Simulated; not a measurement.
# Rh3Ca3As3, r2SCAN with spin-orbit coupling: a self-consistent calculation at fixed positions

Program: an electronic-structure code (development build), plane waves with its own PAW datasets. The cell is a known structure type with other elements put in, then strained and with its atoms displaced. It was generated, and needn't be a real material.

## Input

Lengths are in Å, energies in eV and positions fractional. Keys for the starting density, mixing and convergence are left out.

```yaml
crystal:
  lattice:
    - [7.057166, -0.010422, 0.022648]
    - [-3.537609, 6.138441, 0.004331]
    - [0.013424, 0.010714, 4.251206]
  atoms:
    - { symbol: Rh, position: [0.326665, 0.035171, 0.015368] }
    - { symbol: Rh, position: [0.745422, 0.769279, 0.013587] }
    - { symbol: Rh, position: [0.993296, 0.226814, 0.972341] }
    - { symbol: Ca, position: [0.576358, 0.984892, 0.489668] }
    - { symbol: Ca, position: [0.449939, 0.41677, 0.477432] }
    - { symbol: Ca, position: [0.983048, 0.602594, 0.524534] }
    - { symbol: As, position: [0.291675, 0.618416, 0.04275] }
    - { symbol: As, position: [0.6715, 0.411561, 0.923497] }
    - { symbol: As, position: [0.028536, 0.008904, 0.445344] }
kpoints:
  mp_grid: { grid: [3, 3, 4], shift: [0.5, 0.5, 0.5] }
magnetization:
  noncollinear: true
  spin_orbit: true
scf:
  occupations: { method: gaussian, width: 0.1158 }
hamiltonian:
  pseudopotentials: { kind: paw_fr }
  xc: r2scan
basis:
  ecutwfc: 500
```

## Result

- Free energy: -39278.1584 eV per cell, -4364.2398 eV per atom (its zero depends on the PAW datasets)
- Energy extrapolated to zero smearing: -39278.1302 eV per cell
- Valence electrons: 126
- k-points at the start of the run: 18
- Spin: spinor wavefunctions, with every site's spin moment under 0.01 μB

Electrons near each atom are the smooth valence density's integral over a sphere (radii in Å: Rh 1.40, Ca 1.40, As 1.40). The spheres may overlap, only waves up to 11 Å⁻¹ are summed, and the values aren't ionic charges.

| Atom | Electrons |
|---|---|
| Rh 1 | 16.13 |
| Rh 2 | 16.25 |
| Rh 3 | 16.08 |
| Ca 4 | 8.48 |
| Ca 5 | 8.68 |
| Ca 6 | 8.61 |
| As 7 | 14.14 |
| As 8 | 14.47 |
| As 9 | 14.07 |

Long-wave Fourier components of the smooth valence density, as its integral over the cell times exp(-iG·r), in electrons:

| h k l | d, Å | Re | Im |
|---|---|---|---|
| 0 1 0 | 6.133 | 5.18 | -0.36 |
| 1 -1 0 | 6.125 | 13.9 | -3.41 |
| 1 0 0 | 6.109 | 3.90 | 0.94 |
| 0 0 1 | 4.251 | 29.7 | -2.20 |
| 1 -2 0 | 3.542 | 10.4 | -1.72 |
| 1 1 0 | 3.533 | 5.03 | -11.8 |
| 2 -1 0 | 3.529 | 13.9 | 25.0 |
| 1 0 1 | 3.503 | -14.8 | 0.02 |
| 0 1 1 | 3.502 | -1.15 | -8.40 |
| 1 -1 1 | 3.497 | 2.74 | 0.69 |
| 1 -1 -1 | 3.487 | -7.18 | 9.45 |
| 0 1 -1 | 3.486 | -13.8 | 6.19 |
| 1 0 -1 | 3.476 | 1.91 | 0.90 |
| 0 2 0 | 3.067 | 14.4 | -6.85 |

This state isn't known to be the ground state.
